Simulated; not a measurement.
# Cu2V4O8, a composed functional: a self-consistent calculation at fixed positions

Program: an electronic-structure code (development build), plane waves with its own PAW datasets. The cell is a known structure type with other elements put in, at an estimated volume. It was generated, and needn't be a real material.

## Input

Lengths are in Å, energies in eV and positions fractional. Keys for the starting density, mixing and convergence are left out.

```yaml
crystal:
  lattice:
    - [0.0, 4.20578967, 4.20578967]
    - [4.20578967, 0.0, 4.20578967]
    - [4.20578967, 4.20578967, 0.0]
  atoms:
    - { symbol: Cu, position: [0.0, 0.0, 0.0] }
    - { symbol: Cu, position: [0.25, 0.25, 0.25] }
    - { symbol: V, position: [0.625, 0.625, 0.625] }
    - { symbol: V, position: [0.125, 0.625, 0.625] }
    - { symbol: V, position: [0.625, 0.625, 0.125] }
    - { symbol: V, position: [0.625, 0.125, 0.625] }
    - { symbol: O, position: [0.389, 0.389, 0.389] }
    - { symbol: O, position: [0.417, 0.861, 0.861] }
    - { symbol: O, position: [0.389, 0.389, 0.833] }
    - { symbol: O, position: [0.861, 0.417, 0.861] }
    - { symbol: O, position: [0.833, 0.389, 0.389] }
    - { symbol: O, position: [0.861, 0.861, 0.861] }
    - { symbol: O, position: [0.389, 0.833, 0.389] }
    - { symbol: O, position: [0.861, 0.861, 0.417] }
kpoints:
  mp_grid: { grid: [4, 4, 4], shift: [0.0, 0.0, 0.0] }
magnetization:
  spin_polarized: false
scf:
  occupations: { method: fermi_dirac }
  lower_state_search: "off"
hamiltonian:
  pseudopotentials: { kind: paw }
  xc: { exchange: pbe, correlation: none }
basis:
  ecutwfc: 420
```

## Result

- Free energy: -29198.5379 eV per cell, -2085.6099 eV per atom (its zero depends on the PAW datasets)
- Energy extrapolated to zero smearing: -29198.3074 eV per cell
- Valence electrons: 138
- k-points at the start of the run: 8
- Spin: not polarised

Electrons near each atom are the smooth valence density's integral over a sphere (radii in Å: Cu 1.40, V 1.40, O 0.95). The spheres may overlap, only waves up to 11 Å⁻¹ are summed, and the values aren't ionic charges.

| Atom | Electrons |
|---|---|
| Cu 1 | 18.73 |
| Cu 2 | 18.73 |
| V 3 | 12.94 |
| V 4 | 12.94 |
| V 5 | 12.94 |
| V 6 | 12.94 |
| O 7 | 5.75 |
| O 8 | 5.75 |
| O 9 | 5.75 |
| O 10 | 5.75 |
| O 11 | 5.75 |
| O 12 | 5.75 |
| O 13 | 5.75 |
| O 14 | 5.75 |

Long-wave Fourier components of the smooth valence density, as its integral over the cell times exp(-iG·r), in electrons:

| h k l | d, Å | Re | Im |
|---|---|---|---|
| 0 0 1 | 4.856 | -2.02 | 2.02 |
| 0 1 0 | 4.856 | -2.02 | 2.02 |
| 1 0 0 | 4.856 | -2.02 | 2.02 |
| 1 1 1 | 4.856 | -2.02 | -2.02 |
| 0 1 -1 | 2.974 | 30.0 | 0.00 |
| 1 0 -1 | 2.974 | 30.0 | 0.00 |
| 1 1 2 | 2.974 | 30.0 | 0.00 |
| 1 2 1 | 2.974 | 30.0 | 0.00 |
| 1 -1 0 | 2.974 | 30.0 | 0.00 |
| 2 1 1 | 2.974 | 30.0 | 0.00 |
| 0 1 2 | 2.536 | 22.6 | 22.6 |
| 0 2 1 | 2.536 | 22.6 | 22.6 |
| 1 0 2 | 2.536 | 22.6 | 22.6 |
| 1 1 -1 | 2.536 | 22.6 | -22.6 |

This state isn't known to be the ground state.
